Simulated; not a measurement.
# Cs2SbBeCl6, r2SCAN: a self-consistent calculation at fixed positions

Program: an electronic-structure code (development build), plane waves with its own PAW datasets. The cell is a known structure type with other elements put in, then strained and with its atoms displaced. It was generated, and needn't be a real material.

## Input

Lengths are in Å, energies in eV and positions fractional. Keys for the starting density, mixing and convergence are left out.

```yaml
crystal:
  lattice:
    - [-0.02438, 5.383393, 5.371084]
    - [5.32513, 0.055112, 5.291591]
    - [5.389522, 5.368292, -0.00928]
  atoms:
    - { symbol: Cs, position: [0.257742, 0.2866, 0.281087] }
    - { symbol: Cs, position: [0.723323, 0.724827, 0.807647] }
    - { symbol: Sb, position: [0.026504, 0.979965, 0.980027] }
    - { symbol: Be, position: [0.45613, 0.511245, 0.465131] }
    - { symbol: Cl, position: [0.773563, 0.287395, 0.211475] }
    - { symbol: Cl, position: [0.242868, 0.753732, 0.229277] }
    - { symbol: Cl, position: [0.228893, 0.743975, 0.767272] }
    - { symbol: Cl, position: [0.819041, 0.250382, 0.759204] }
    - { symbol: Cl, position: [0.26452, 0.315877, 0.756826] }
    - { symbol: Cl, position: [0.791963, 0.714961, 0.246345] }
kpoints:
  mp_grid: { grid: [3, 3, 3], shift: [0.5, 0.0, 0.5] }
magnetization:
  spin_polarized: false
scf:
  occupations: { method: cold, width: 0.0131 }
  lower_state_search: "off"
hamiltonian:
  pseudopotentials: { kind: paw }
  xc: r2scan
basis:
  ecutwfc: 500
```

## Result

- Free energy: -24477.9176 eV per cell, -2447.7918 eV per atom (its zero depends on the PAW datasets)
- Energy extrapolated to zero smearing: -24477.9176 eV per cell
- Valence electrons: 77
- k-points at the start of the run: 14
- Spin: not polarised

Electrons near each atom are the smooth valence density's integral over a sphere (radii in Å: Cs 1.40, Sb 1.40, Be 1.31, Cl 1.28). The spheres may overlap, only waves up to 11 Å⁻¹ are summed, and the values aren't ionic charges.

| Atom | Electrons |
|---|---|
| Cs 1 | 6.68 |
| Cs 2 | 6.68 |
| Sb 3 | 13.08 |
| Be 4 | 1.23 |
| Cl 5 | 6.20 |
| Cl 6 | 6.29 |
| Cl 7 | 6.26 |
| Cl 8 | 6.30 |
| Cl 9 | 6.21 |
| Cl 10 | 6.18 |

Long-wave Fourier components of the smooth valence density, as its integral over the cell times exp(-iG·r), in electrons:

| h k l | d, Å | Re | Im |
|---|---|---|---|
| 1 0 0 | 6.225 | 15.4 | -3.18 |
| 0 0 1 | 6.201 | 16.1 | 1.10 |
| 1 1 1 | 6.187 | 13.8 | 0.04 |
| 0 1 0 | 6.102 | 3.50 | 2.24 |
| 0 1 1 | 5.369 | 12.0 | 6.42 |
| 1 0 1 | 5.348 | 13.3 | 2.90 |
| 1 1 0 | 5.335 | 12.7 | -1.03 |
| 1 0 -1 | 3.816 | 9.69 | 0.04 |
| 1 1 2 | 3.803 | 9.04 | -3.56 |
| 2 1 1 | 3.802 | 12.5 | 4.34 |
| 1 -1 0 | 3.775 | 9.61 | -1.82 |
| 1 2 1 | 3.753 | 10.8 | 2.57 |
| 0 1 -1 | 3.752 | 9.64 | 1.57 |
| 0 1 2 | 3.252 | 11.0 | 2.93 |

This state isn't known to be the ground state.
